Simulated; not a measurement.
# Br2Ga4Se4, PBE: a self-consistent calculation at fixed positions

Program: an electronic-structure code (development build), plane waves with its own PAW datasets. The cell is a known structure type with other elements put in, at an estimated volume. It was generated, and needn't be a real material.

## Input

Lengths are in Å, energies in eV and positions fractional. Keys for the starting density, mixing and convergence are left out.

```yaml
crystal:
  lattice:
    - [0.0, 7.301332, 0.0]
    - [7.301332, 0.0, 0.0]
    - [3.650666, 3.650666, -5.389772]
  atoms:
    - { symbol: Br, position: [0.021, 0.021, 0.958] }
    - { symbol: Br, position: [0.771, 0.271, 0.458] }
    - { symbol: Ga, position: [0.61, 0.41, 0.18] }
    - { symbol: Ga, position: [0.16, 0.46, 0.68] }
    - { symbol: Ga, position: [0.21, 0.41, 0.18] }
    - { symbol: Ga, position: [0.16, 0.86, 0.68] }
    - { symbol: Se, position: [0.95, 0.67, 0.66] }
    - { symbol: Se, position: [0.42, 0.64, 0.16] }
    - { symbol: Se, position: [0.39, 0.67, 0.66] }
    - { symbol: Se, position: [0.42, 0.2, 0.16] }
kpoints:
  mp_grid: { grid: [3, 3, 4], shift: [0.0, 0.0, 0.5] }
magnetization:
  spin_polarized: false
scf:
  occupations: { method: gaussian, width: 0.0196 }
  lower_state_search: "off"
hamiltonian:
  pseudopotentials: { kind: paw }
  xc: pbe
basis:
  ecutwfc: 420
```

## Result

- Free energy: -42574.5587 eV per cell, -4257.4559 eV per atom (its zero depends on the PAW datasets)
- Energy extrapolated to zero smearing: -42574.5583 eV per cell
- Valence electrons: 130
- k-points at the start of the run: 12
- Spin: not polarised

Electrons near each atom are the smooth valence density's integral over a sphere (radii in Å: Br 1.40, Ga 1.40, Se 1.40). The spheres may overlap, only waves up to 11 Å⁻¹ are summed, and the values aren't ionic charges.

| Atom | Electrons |
|---|---|
| Br 1 | 6.02 |
| Br 2 | 6.02 |
| Ga 3 | 12.41 |
| Ga 4 | 12.41 |
| Ga 5 | 12.41 |
| Ga 6 | 12.41 |
| Se 7 | 15.34 |
| Se 8 | 15.34 |
| Se 9 | 15.34 |
| Se 10 | 15.34 |

Long-wave Fourier components of the smooth valence density, as its integral over the cell times exp(-iG·r), in electrons:

| h k l | d, Å | Re | Im |
|---|---|---|---|
| 0 1 0 | 6.045 | -37.0 | 9.97 |
| 0 1 1 | 6.045 | -37.0 | -9.97 |
| 1 0 0 | 6.045 | -9.97 | -37.0 |
| 1 0 1 | 6.045 | -9.97 | 37.0 |
| 1 1 0 | 3.728 | 17.8 | 17.0 |
| 1 -1 1 | 3.728 | 17.8 | -17.0 |
| 1 -1 -1 | 3.728 | 17.8 | 17.0 |
| 1 1 2 | 3.728 | 17.8 | -17.0 |
| 0 2 1 | 3.651 | 13.4 | 0.00 |
| 2 0 1 | 3.651 | 13.4 | 0.00 |
| 0 1 2 | 3.224 | 34.9 | 22.0 |
| 0 1 -1 | 3.224 | 34.9 | -22.0 |
| 1 0 2 | 3.224 | -22.0 | 34.9 |
| 1 0 -1 | 3.224 | -22.0 | -34.9 |

This state isn't known to be the ground state.
